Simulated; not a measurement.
# GeO6GdSe, PBE: a self-consistent calculation at fixed positions

Program: an electronic-structure code (development build), plane waves with its own PAW datasets. The cell is a crystal's, with a point defect. It was generated, and needn't be a real material.

## Input

Lengths are in Å, energies in eV and positions fractional. Keys for the starting density, mixing and convergence are left out.

```yaml
crystal:
  lattice:
    - [-0.025833, 5.761096, 0.051669]
    - [5.722293, -0.025833, 0.026229]
    - [2.829603, 2.830938, -4.036373]
  atoms:
    - { symbol: Ge, position: [0.467003, 0.480206, 0.048309] }
    - { symbol: O, position: [0.277453, 0.22739, 0.442308] }
    - { symbol: O, position: [0.758626, 0.680561, 0.569051] }
    - { symbol: Gd, position: [0.987056, 0.012047, 0.000562] }
    - { symbol: O, position: [0.29742, 0.228421, 0.991445] }
    - { symbol: O, position: [0.213147, 0.640053, 0.018967] }
    - { symbol: O, position: [0.628321, 0.770526, 0.010259] }
    - { symbol: O, position: [0.769643, 0.299285, 0.978268] }
    - { symbol: Se, position: [0.24293, 0.701523, 0.492941] }
kpoints:
  mp_grid: { grid: [4, 4, 5], shift: [0.0, 0.0, 0.5] }
magnetization:
  spin_polarized: false
scf:
  occupations: { method: fermi_dirac }
  lower_state_search: "off"
hamiltonian:
  pseudopotentials: { kind: paw }
  xc: pbe
basis:
  ecutwfc: 420
```

## Result

- Free energy: -22486.5950 eV per cell, -2498.5106 eV per atom (its zero depends on the PAW datasets)
- Energy extrapolated to zero smearing: -22486.2022 eV per cell
- Valence electrons: 84
- k-points at the start of the run: 42
- Spin: not polarised

Electrons near each atom are the smooth valence density's integral over a sphere (radii in Å: Ge 1.40, O 0.95, Gd 1.40, Se 1.40). The spheres may overlap, only waves up to 11 Å⁻¹ are summed, and the values aren't ionic charges.

| Atom | Electrons |
|---|---|
| Ge 1 | 15.36 |
| O 2 | 5.73 |
| O 3 | 5.46 |
| Gd 4 | 15.95 |
| O 5 | 5.52 |
| O 6 | 5.56 |
| O 7 | 5.59 |
| O 8 | 5.55 |
| Se 9 | 14.29 |

Long-wave Fourier components of the smooth valence density, as its integral over the cell times exp(-iG·r), in electrons:

| h k l | d, Å | Re | Im |
|---|---|---|---|
| 1 0 0 | 4.744 | -0.87 | -15.5 |
| 0 1 0 | 4.704 | -6.64 | 8.48 |
| 1 0 1 | 4.664 | -6.53 | 14.6 |
| 0 1 1 | 4.663 | 2.60 | -12.6 |
| 1 -1 0 | 4.078 | 19.1 | 5.32 |
| 0 0 1 | 4.075 | 21.7 | -3.49 |
| 1 1 1 | 4.041 | 21.2 | -3.05 |
| 1 1 0 | 2.897 | 19.1 | 4.89 |
| 1 -1 -1 | 2.891 | 18.8 | 7.89 |
| 2 0 1 | 2.880 | 25.0 | -1.22 |
| 1 -1 1 | 2.874 | 21.3 | 3.08 |
| 0 2 1 | 2.861 | 21.4 | 6.43 |
| 1 1 2 | 2.842 | 20.6 | 1.21 |
| 1 0 -1 | 2.474 | 2.73 | 4.97 |

This state isn't known to be the ground state.
